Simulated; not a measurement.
# BaCl2CoO5, a composed functional: a self-consistent calculation at fixed positions

Program: an electronic-structure code (development build), plane waves with its own PAW datasets. The cell is a known structure type with other elements put in, at an estimated volume. It was generated, and needn't be a real material.

## Input

Lengths are in Å, energies in eV and positions fractional. Keys for the starting density, mixing and convergence are left out.

```yaml
crystal:
  lattice:
    - [0.0, 5.73655178, 0.0]
    - [3.76117455, 0.0, 0.0]
    - [1.88058727, 2.86827589, -5.63769096]
  atoms:
    - { symbol: Ba, position: [0.5, 0.5, 0.0] }
    - { symbol: Cl, position: [0.2033, 0.7033, 0.5934] }
    - { symbol: Cl, position: [0.7967, 0.2967, 0.4066] }
    - { symbol: Co, position: [0.0, 0.0, 0.0] }
    - { symbol: O, position: [0.3898, 0.1499, 0.7002] }
    - { symbol: O, position: [0.91, 0.1499, 0.7002] }
    - { symbol: O, position: [0.6102, 0.8501, 0.2998] }
    - { symbol: O, position: [0.09, 0.8501, 0.2998] }
    - { symbol: O, position: [0.0, 0.5, 0.0] }
kpoints:
  mp_grid: { grid: [4, 5, 3], shift: [0.5, 0.5, 0.5] }
magnetization:
  spin_polarized: false
scf:
  occupations: { method: fermi_dirac }
  lower_state_search: "off"
hamiltonian:
  pseudopotentials: { kind: paw }
  xc: { exchange: b88, correlation: none }
basis:
  ecutwfc: 420
```

## Result

- Free energy: -15912.5890 eV per cell, -1768.0654 eV per atom (its zero depends on the PAW datasets)
- Energy extrapolated to zero smearing: -15912.4537 eV per cell
- Valence electrons: 71
- k-points at the start of the run: 30
- Spin: not polarised

Electrons near each atom are the smooth valence density's integral over a sphere (radii in Å: Ba 1.40, Cl 1.28, Co 1.39, O 0.95). The spheres may overlap, only waves up to 11 Å⁻¹ are summed, and the values aren't ionic charges.

| Atom | Electrons |
|---|---|
| Ba 1 | 7.33 |
| Cl 2 | 5.93 |
| Cl 3 | 5.93 |
| Co 4 | 16.93 |
| O 5 | 5.41 |
| O 6 | 5.41 |
| O 7 | 5.41 |
| O 8 | 5.41 |
| O 9 | 5.61 |

Long-wave Fourier components of the smooth valence density, as its integral over the cell times exp(-iG·r), in electrons:

| h k l | d, Å | Re | Im |
|---|---|---|---|
| 0 0 1 | 5.638 | 11.6 | 0.00 |
| 1 0 0 | 5.113 | 17.8 | 0.00 |
| 1 0 1 | 5.113 | 17.8 | 0.00 |
| 0 1 0 | 3.568 | 13.1 | 0.00 |
| 0 1 1 | 3.568 | 13.1 | 0.00 |
| 1 1 1 | 3.145 | 5.92 | 0.00 |
| 1 -1 0 | 3.145 | 5.92 | 0.00 |
| 1 0 2 | 3.144 | 6.94 | 0.00 |
| 1 0 -1 | 3.144 | 6.93 | 0.00 |
| 2 0 1 | 2.868 | 8.77 | 0.00 |
| 0 0 2 | 2.819 | 8.03 | 0.00 |
| 1 1 0 | 2.747 | 15.1 | 0.00 |
| 1 1 2 | 2.747 | 15.1 | 0.00 |
| 1 -1 1 | 2.747 | 15.1 | 0.00 |

This state isn't known to be the ground state.
